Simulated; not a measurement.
# F6ZrV, PBE: a self-consistent calculation at fixed positions

Program: an electronic-structure code (development build), plane waves with its own PAW datasets. The cell is disordered. It was generated, and needn't be a real material.

## Input

Lengths are in Å, energies in eV and positions fractional. Keys for the starting density, mixing and convergence are left out.

```yaml
crystal:
  lattice:
    - [5.171759, -1.147523, -0.898246]
    - [-0.68067, 4.968272, -0.061625]
    - [-0.408322, -0.04854, 5.873295]
  atoms:
    - { symbol: F, position: [0.166968, 0.516696, 0.781228] }
    - { symbol: F, position: [0.643872, 0.193213, 0.570183] }
    - { symbol: F, position: [0.008603, 0.084955, 0.786087] }
    - { symbol: F, position: [0.181082, 0.871946, 0.610161] }
    - { symbol: F, position: [0.853743, 0.663639, 0.947551] }
    - { symbol: F, position: [0.063304, 0.892705, 0.26126] }
    - { symbol: Zr, position: [0.602252, 0.075727, 0.049182] }
    - { symbol: V, position: [0.306166, 0.478179, 0.36321] }
kpoints:
  mp_grid: { grid: [4, 4, 3], shift: [0.5, 0.5, 0.0] }
magnetization:
  spin_polarized: false
scf:
  occupations: { method: fermi_dirac }
  lower_state_search: "off"
hamiltonian:
  pseudopotentials: { kind: paw }
  xc: pbe
basis:
  ecutwfc: 420
```

## Result

- Free energy: -11931.4988 eV per cell, -1491.4374 eV per atom (its zero depends on the PAW datasets)
- Energy extrapolated to zero smearing: -11931.2543 eV per cell
- Valence electrons: 67
- k-points at the start of the run: 24
- Spin: not polarised

Electrons near each atom are the smooth valence density's integral over a sphere (radii in Å: F 0.96, Zr 1.40, V 1.40). The spheres may overlap, only waves up to 11 Å⁻¹ are summed, and the values aren't ionic charges.

| Atom | Electrons |
|---|---|
| F 1 | 6.47 |
| F 2 | 6.53 |
| F 3 | 6.47 |
| F 4 | 6.48 |
| F 5 | 6.51 |
| F 6 | 6.52 |
| Zr 7 | 9.29 |
| V 8 | 11.19 |

Long-wave Fourier components of the smooth valence density, as its integral over the cell times exp(-iG·r), in electrons:

| h k l | d, Å | Re | Im |
|---|---|---|---|
| 0 0 1 | 5.700 | -0.99 | 4.50 |
| 1 0 0 | 4.892 | 7.89 | -8.64 |
| 0 1 0 | 4.693 | 4.58 | 0.32 |
| 1 0 -1 | 4.279 | 5.57 | 4.93 |
| 1 -1 0 | 4.207 | -3.97 | -1.17 |
| 0 1 -1 | 3.811 | 1.45 | 1.54 |
| 1 -1 -1 | 3.612 | -0.04 | 3.90 |
| 0 1 1 | 3.460 | 5.24 | 5.68 |
| 1 0 1 | 3.323 | 0.99 | 20.4 |
| 1 -1 1 | 3.196 | 0.32 | -6.66 |
| 1 1 0 | 2.913 | 9.20 | 19.5 |
| 0 0 2 | 2.850 | -3.04 | 3.68 |
| 1 1 -1 | 2.847 | -20.2 | -1.71 |
| 1 0 -2 | 2.784 | -21.2 | 9.14 |

This state isn't known to be the ground state.
